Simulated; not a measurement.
# O3TiSr2, r2SCAN +U with spin-orbit coupling: a self-consistent calculation at fixed positions

Program: an electronic-structure code (development build), plane waves with its own PAW datasets. The cell is a known structure type with other elements put in, at an estimated volume. It was generated, and needn't be a real material.

## Input

Lengths are in Å, energies in eV and positions fractional. Keys for the starting density, mixing and convergence are left out.

```yaml
crystal:
  lattice:
    - [0.0, 3.498842, 0.0]
    - [3.939781, 0.0, 0.0]
    - [1.96989, 1.749421, -6.35061]
  atoms:
    - { symbol: O, position: [0.0, 0.5, 0.0] }
    - { symbol: Ti, position: [0.0, 0.0, 0.0], spin: 1, spin_axis: [0.28651, 0.25445, -0.92367] }
    - { symbol: O, position: [0.161, 0.161, 0.678] }
    - { symbol: O, position: [0.839, 0.839, 0.322] }
    - { symbol: Sr, position: [0.353, 0.353, 0.294] }
    - { symbol: Sr, position: [0.647, 0.647, 0.706] }
kpoints:
  mp_grid: { grid: [5, 5, 3], shift: [0.0, 0.0, 0.0] }
magnetization:
  noncollinear: true
  spin_orbit: true
scf:
  occupations: { method: methfessel_paxton, width: 0.0426 }
hamiltonian:
  pseudopotentials: { kind: paw_fr }
  xc: r2scan
  hubbard:
    projectors: all-electron-ortho-atomic
    sites: [{ species: Ti, l: d, u_eff: 2.91 }]
basis:
  ecutwfc: 500
```

## Result

- Free energy: -11318.1962 eV per cell, -1886.3660 eV per atom (its zero depends on the PAW datasets)
- Energy extrapolated to zero smearing: -11318.1962 eV per cell
- Valence electrons: 50
- k-points at the start of the run: 38
- Spin: spinor wavefunctions, with every site's spin moment under 0.01 μB

Electrons near each atom are the smooth valence density's integral over a sphere (radii in Å: O 0.95, Ti 1.40, Sr 1.40). The spheres may overlap, only waves up to 11 Å⁻¹ are summed, and the values aren't ionic charges.

| Atom | Electrons |
|---|---|
| O 1 | 5.83 |
| Ti 2 | 11.42 |
| O 3 | 5.72 |
| O 4 | 5.72 |
| Sr 5 | 8.17 |
| Sr 6 | 8.17 |

Eigenvalues of the Hubbard occupation matrices (spin and orbital together):

- Ti 2 3d: 0.08 0.08 0.10 0.10 0.12 0.12 0.24 0.24 0.75 0.75

Long-wave Fourier components of the smooth valence density, as its integral over the cell times exp(-iG·r), in electrons:

| h k l | d, Å | Re | Im |
|---|---|---|---|
| 0 0 1 | 6.351 | 6.75 | 0.00 |
| 0 1 0 | 3.763 | 1.76 | 0.00 |
| 0 1 1 | 3.763 | 1.76 | 0.00 |
| 1 0 0 | 3.373 | 11.4 | 0.00 |
| 1 0 1 | 3.373 | 11.4 | 0.00 |
| 0 0 2 | 3.175 | -1.98 | 0.00 |
| 0 1 -1 | 2.884 | 2.04 | 0.00 |
| 0 1 2 | 2.884 | 2.04 | 0.00 |
| 1 0 2 | 2.697 | 9.92 | 0.00 |
| 1 0 -1 | 2.697 | 9.92 | 0.00 |
| 1 1 1 | 2.616 | 18.3 | 0.00 |
| 1 -1 0 | 2.616 | 18.3 | 0.00 |
| 1 1 0 | 2.419 | -3.25 | 0.00 |
| 1 -1 1 | 2.419 | -3.25 | 0.00 |

This state isn't known to be the ground state.
